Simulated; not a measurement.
# Na4O8Co2Ge2, PBE: a self-consistent calculation at fixed positions

Program: an electronic-structure code (development build), plane waves with its own PAW datasets. The cell is disordered. It was generated, and needn't be a real material.

## Input

Lengths are in Å, energies in eV and positions fractional. Keys for the starting density, mixing and convergence are left out.

```yaml
crystal:
  lattice:
    - [5.756207, -0.239801, 1.359131]
    - [-0.192705, 6.095912, -0.895484]
    - [0.218595, 0.353455, 6.501199]
  atoms:
    - { symbol: Na, position: [0.53467, 0.137341, 0.684484] }
    - { symbol: Na, position: [0.613624, 0.703782, 0.848614] }
    - { symbol: O, position: [0.796765, 0.094959, 0.91322] }
    - { symbol: O, position: [0.843477, 0.465282, 0.976916] }
    - { symbol: O, position: [0.103655, 0.191804, 0.864548] }
    - { symbol: O, position: [0.174177, 0.869543, 0.691953] }
    - { symbol: O, position: [0.077493, 0.676191, 0.894483] }
    - { symbol: O, position: [0.189012, 0.451879, 0.988405] }
    - { symbol: Na, position: [0.887552, 0.271648, 0.271344] }
    - { symbol: Na, position: [0.286217, 0.500035, 0.557033] }
    - { symbol: Co, position: [0.848557, 0.777149, 0.200198] }
    - { symbol: Co, position: [0.424032, 0.88077, 0.331469] }
    - { symbol: O, position: [0.038751, 0.875466, 0.445356] }
    - { symbol: O, position: [0.137842, 0.116797, 0.583762] }
    - { symbol: Ge, position: [0.463264, 0.362235, 0.125357] }
    - { symbol: Ge, position: [0.237191, 0.999105, 0.060865] }
kpoints:
  mp_grid: { grid: [3, 3, 3], shift: [0.0, 0.5, 0.0] }
magnetization:
  spin_polarized: false
scf:
  occupations: { method: fermi_dirac }
  lower_state_search: "off"
hamiltonian:
  pseudopotentials: { kind: paw }
  xc: pbe
basis:
  ecutwfc: 420
```

## Result

- Free energy: -29299.9581 eV per cell, -1831.2474 eV per atom (its zero depends on the PAW datasets)
- Energy extrapolated to zero smearing: -29299.7065 eV per cell
- Valence electrons: 146
- k-points at the start of the run: 14
- Spin: not polarised

Electrons near each atom are the smooth valence density's integral over a sphere (radii in Å: Na 1.40, O 0.95, Co 1.39, Ge 1.40). The spheres may overlap, only waves up to 11 Å⁻¹ are summed, and the values aren't ionic charges.

| Atom | Electrons |
|---|---|
| Na 1 | 8.35 |
| Na 2 | 8.30 |
| O 3 | 5.35 |
| O 4 | 5.42 |
| O 5 | 5.39 |
| O 6 | 5.39 |
| O 7 | 5.41 |
| O 8 | 5.42 |
| Na 9 | 8.33 |
| Na 10 | 8.34 |
| Co 11 | 16.27 |
| Co 12 | 16.23 |
| O 13 | 5.39 |
| O 14 | 5.38 |
| Ge 15 | 12.73 |
| Ge 16 | 12.88 |

Long-wave Fourier components of the smooth valence density, as its integral over the cell times exp(-iG·r), in electrons:

| h k l | d, Å | Re | Im |
|---|---|---|---|
| 0 0 1 | 6.277 | 22.5 | -15.6 |
| 0 1 0 | 6.117 | 17.7 | 8.30 |
| 1 0 0 | 5.697 | 2.04 | -16.7 |
| 1 0 1 | 4.875 | 14.6 | 12.2 |
| 0 1 -1 | 4.538 | -20.4 | -1.27 |
| 1 -1 0 | 4.353 | 5.99 | -12.1 |
| 0 1 1 | 4.239 | 0.06 | -9.96 |
| 1 -1 1 | 4.066 | 3.45 | -12.4 |
| 1 1 0 | 4.006 | -3.05 | -4.71 |
| 1 0 -1 | 3.771 | -1.74 | 6.46 |
| 1 1 1 | 3.601 | -10.9 | 2.96 |
| 1 -1 -1 | 3.230 | 16.6 | -8.02 |
| 1 1 -1 | 3.190 | -1.74 | -4.89 |
| 0 0 2 | 3.138 | -4.80 | -3.79 |

This state isn't known to be the ground state.
